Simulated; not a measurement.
# Te2Cu3O6Br2, r2SCAN: a self-consistent calculation at fixed positions

Program: an electronic-structure code (development build), plane waves with its own PAW datasets. The cell is strained, with displaced atoms. It was generated, and needn't be a real material.

## Input

Lengths are in Å, energies in eV and positions fractional. Keys for the starting density, mixing and convergence are left out.

```yaml
crystal:
  lattice:
    - [-8.238139, -0.118359, 0.176264]
    - [-1.539922, -3.041239, 4.499289]
    - [-1.449302, 3.207185, 4.644825]
  atoms:
    - { symbol: Te, position: [0.757079, 0.658189, 0.648643] }
    - { symbol: Te, position: [0.246462, 0.330653, 0.314999] }
    - { symbol: Cu, position: [0.647033, 0.093611, 0.077161] }
    - { symbol: Cu, position: [0.354268, 0.908203, 0.915961] }
    - { symbol: O, position: [0.634098, 0.391124, 0.761799] }
    - { symbol: O, position: [0.373114, 0.226714, 0.611053] }
    - { symbol: O, position: [0.376235, 0.63846, 0.212326] }
    - { symbol: O, position: [0.64976, 0.765299, 0.380698] }
    - { symbol: Cu, position: [0.486792, 0.511725, 0.52869] }
    - { symbol: O, position: [0.363545, 0.147209, 0.146261] }
    - { symbol: O, position: [0.62318, 0.858853, 0.850911] }
    - { symbol: Br, position: [0.845168, 0.203793, 0.234975] }
    - { symbol: Br, position: [0.125594, 0.783913, 0.780584] }
kpoints:
  mp_grid: { grid: [3, 4, 4], shift: [0.0, 0.5, 0.0] }
magnetization:
  spin_polarized: false
scf:
  occupations: { method: fermi_dirac, width: 0.0559 }
  lower_state_search: "off"
hamiltonian:
  pseudopotentials: { kind: paw }
  xc: r2scan
basis:
  ecutwfc: 500
```

## Result

- Free energy: -42873.3490 eV per cell, -3297.9499 eV per atom (its zero depends on the PAW datasets)
- Energy extrapolated to zero smearing: -42873.3302 eV per cell
- Valence electrons: 139
- k-points at the start of the run: 24
- Spin: not polarised

Electrons near each atom are the smooth valence density's integral over a sphere (radii in Å: Te 1.40, Cu 1.40, O 0.95, Br 1.40). The spheres may overlap, only waves up to 11 Å⁻¹ are summed, and the values aren't ionic charges.

| Atom | Electrons |
|---|---|
| Te 1 | 14.91 |
| Te 2 | 14.92 |
| Cu 3 | 18.63 |
| Cu 4 | 18.90 |
| O 5 | 5.84 |
| O 6 | 5.68 |
| O 7 | 5.69 |
| O 8 | 5.84 |
| Cu 9 | 18.96 |
| O 10 | 5.93 |
| O 11 | 5.70 |
| Br 12 | 6.08 |
| Br 13 | 6.05 |

Long-wave Fourier components of the smooth valence density, as its integral over the cell times exp(-iG·r), in electrons:

| h k l | d, Å | Re | Im |
|---|---|---|---|
| 1 0 0 | 7.770 | -54.4 | -0.20 |
| 0 0 1 | 5.258 | 2.01 | 2.18 |
| 0 1 0 | 5.033 | 1.35 | 1.38 |
| 1 1 0 | 4.720 | -7.05 | -0.28 |
| 1 0 1 | 4.711 | -10.0 | -4.96 |
| 1 1 1 | 4.645 | 14.6 | 5.17 |
| 0 1 1 | 4.535 | 20.5 | -5.20 |
| 1 0 -1 | 4.069 | 7.11 | 1.13 |
| 2 0 0 | 3.885 | -19.1 | 3.04 |
| 1 -1 0 | 3.857 | 7.48 | 0.77 |
| 2 1 1 | 3.599 | -6.79 | 2.74 |
| 2 1 0 | 3.463 | -12.5 | 0.86 |
| 1 -1 -1 | 3.450 | -79.1 | -0.35 |
| 2 0 1 | 3.389 | -9.51 | 3.06 |

This state isn't known to be the ground state.
